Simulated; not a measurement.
# AlP, r2SCAN: a self-consistent calculation at fixed positions

Program: an electronic-structure code (development build), plane waves with its own PAW datasets. The cell is strained, with displaced atoms. It was generated, and needn't be a real material.

## Input

Lengths are in Å, energies in eV and positions fractional. Keys for the starting density, mixing and convergence are left out.

```yaml
crystal:
  lattice:
    - [-0.025809, 2.712271, 2.736584]
    - [2.833076, -0.106464, 2.817239]
    - [2.802241, 2.76209, -0.075628]
  atoms:
    - { symbol: Al, position: [0.915669, 0.043106, 0.003001] }
    - { symbol: P, position: [0.205188, 0.225842, 0.307132] }
kpoints:
  mp_grid: { grid: [6, 5, 6], shift: [0.5, 0.5, 0.0] }
magnetization:
  spin_polarized: false
scf:
  occupations: { method: fermi_dirac }
  lower_state_search: "off"
hamiltonian:
  pseudopotentials: { kind: paw }
  xc: r2scan
basis:
  ecutwfc: 500
```

## Result

- Free energy: -1300.6825 eV per cell, -650.3413 eV per atom (its zero depends on the PAW datasets)
- Energy extrapolated to zero smearing: -1300.6825 eV per cell
- Valence electrons: 8
- k-points at the start of the run: 90
- Spin: not polarised

Electrons near each atom are the smooth valence density's integral over a sphere (radii in Å: Al 1.40, P 1.39). The spheres may overlap, only waves up to 11 Å⁻¹ are summed, and the values aren't ionic charges.

| Atom | Electrons |
|---|---|
| Al 1 | 2.17 |
| P 2 | 4.70 |

Long-wave Fourier components of the smooth valence density, as the integral over the cell of the density times exp(-iG·r), in electrons:

| h k l | d, Å | Re | Im |
|---|---|---|---|
| 0 1 0 | 3.331 | 1.00 | -2.42 |
| 0 0 1 | 3.283 | -0.16 | -2.14 |
| 1 0 0 | 3.205 | 1.10 | -1.77 |
| 1 1 1 | 3.165 | 0.39 | 2.19 |
| 0 1 1 | 2.830 | -1.23 | 0.20 |
| 1 1 0 | 2.811 | -1.09 | -0.58 |
| 1 0 1 | 2.787 | -1.23 | 0.29 |
| 0 1 -1 | 2.037 | 0.22 | 0.16 |
| 1 -1 0 | 2.006 | 0.23 | 0.00 |
| 1 2 1 | 1.996 | 0.24 | 0.06 |
| 1 0 -1 | 1.994 | 0.03 | 0.04 |
| 1 1 2 | 1.966 | 0.07 | -0.08 |
| 2 1 1 | 1.926 | 0.05 | -0.03 |
| 1 2 0 | 1.725 | -0.13 | -0.12 |

This state isn't known to be the ground state.
